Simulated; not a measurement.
# K2SeI6, PBE: a self-consistent calculation at fixed positions

Program: an electronic-structure code (development build), plane waves with its own PAW datasets. The cell is a known structure type with other elements put in, at an estimated volume, with no exact symmetry. It was generated, and needn't be a real material.

## Input

Lengths are in Å, energies in eV and positions fractional. Keys for the starting density, mixing and convergence are left out.

```yaml
crystal:
  lattice:
    - [-0.00504735, 5.58361846, 5.49546241]
    - [5.50448616, -0.03668996, 5.52710403]
    - [5.50882053, 5.61959544, -0.04102334]
  atoms:
    - { symbol: K, position: [0.244947, 0.259359, 0.257966] }
    - { symbol: K, position: [0.755478, 0.749908, 0.750687] }
    - { symbol: Se, position: [0.001256, 0.99392, 0.999601] }
    - { symbol: I, position: [0.761384, 0.255605, 0.23423] }
    - { symbol: I, position: [0.243592, 0.753981, 0.244798] }
    - { symbol: I, position: [0.239575, 0.761893, 0.754866] }
    - { symbol: I, position: [0.764964, 0.248039, 0.752839] }
    - { symbol: I, position: [0.243769, 0.249385, 0.756279] }
    - { symbol: I, position: [0.753874, 0.755893, 0.24226] }
kpoints:
  mp_grid: { grid: [3, 3, 3], shift: [0.5, 0.5, 0.0] }
magnetization:
  spin_polarized: false
scf:
  occupations: { method: fermi_dirac }
hamiltonian:
  pseudopotentials: { kind: paw }
  xc: pbe
basis:
  ecutwfc: 420
```

## Result

- Free energy: -53627.4292 eV per cell, -5958.6032 eV per atom (its zero depends on the PAW datasets)
- Energy extrapolated to zero smearing: -53627.4282 eV per cell
- Valence electrons: 136
- k-points at the start of the run: 14
- Spin: not polarised

Electrons near each atom are the smooth valence density's integral over a sphere (radii in Å: K 1.40, Se 1.40, I 1.40). The spheres may overlap, only waves up to 11 Å⁻¹ are summed, and the values aren't ionic charges.

| Atom | Electrons |
|---|---|
| K 1 | 7.79 |
| K 2 | 7.79 |
| Se 3 | 14.94 |
| I 4 | 15.10 |
| I 5 | 15.09 |
| I 6 | 15.12 |
| I 7 | 15.09 |
| I 8 | 15.09 |
| I 9 | 15.10 |

Long-wave Fourier components of the smooth valence density, as its integral over the cell times exp(-iG·r), in electrons:

| h k l | d, Å | Re | Im |
|---|---|---|---|
| 0 0 1 | 6.443 | 18.0 | 0.12 |
| 0 1 0 | 6.436 | 15.7 | 0.45 |
| 1 0 0 | 6.388 | 19.9 | -0.16 |
| 1 1 1 | 6.380 | 17.6 | 0.32 |
| 1 0 1 | 5.620 | 28.3 | 2.14 |
| 1 1 0 | 5.531 | 28.0 | -1.48 |
| 0 1 1 | 5.509 | 28.1 | 1.66 |
| 0 1 -1 | 3.968 | -0.29 | -0.90 |
| 1 -1 0 | 3.934 | -0.06 | -0.42 |
| 1 1 2 | 3.934 | -0.10 | -0.42 |
| 2 1 1 | 3.917 | 0.03 | 0.14 |
| 1 0 -1 | 3.907 | 0.04 | 0.20 |
| 1 2 1 | 3.900 | -0.26 | 1.49 |
| 1 0 2 | 3.390 | 11.6 | 0.10 |

This state isn't known to be the ground state.
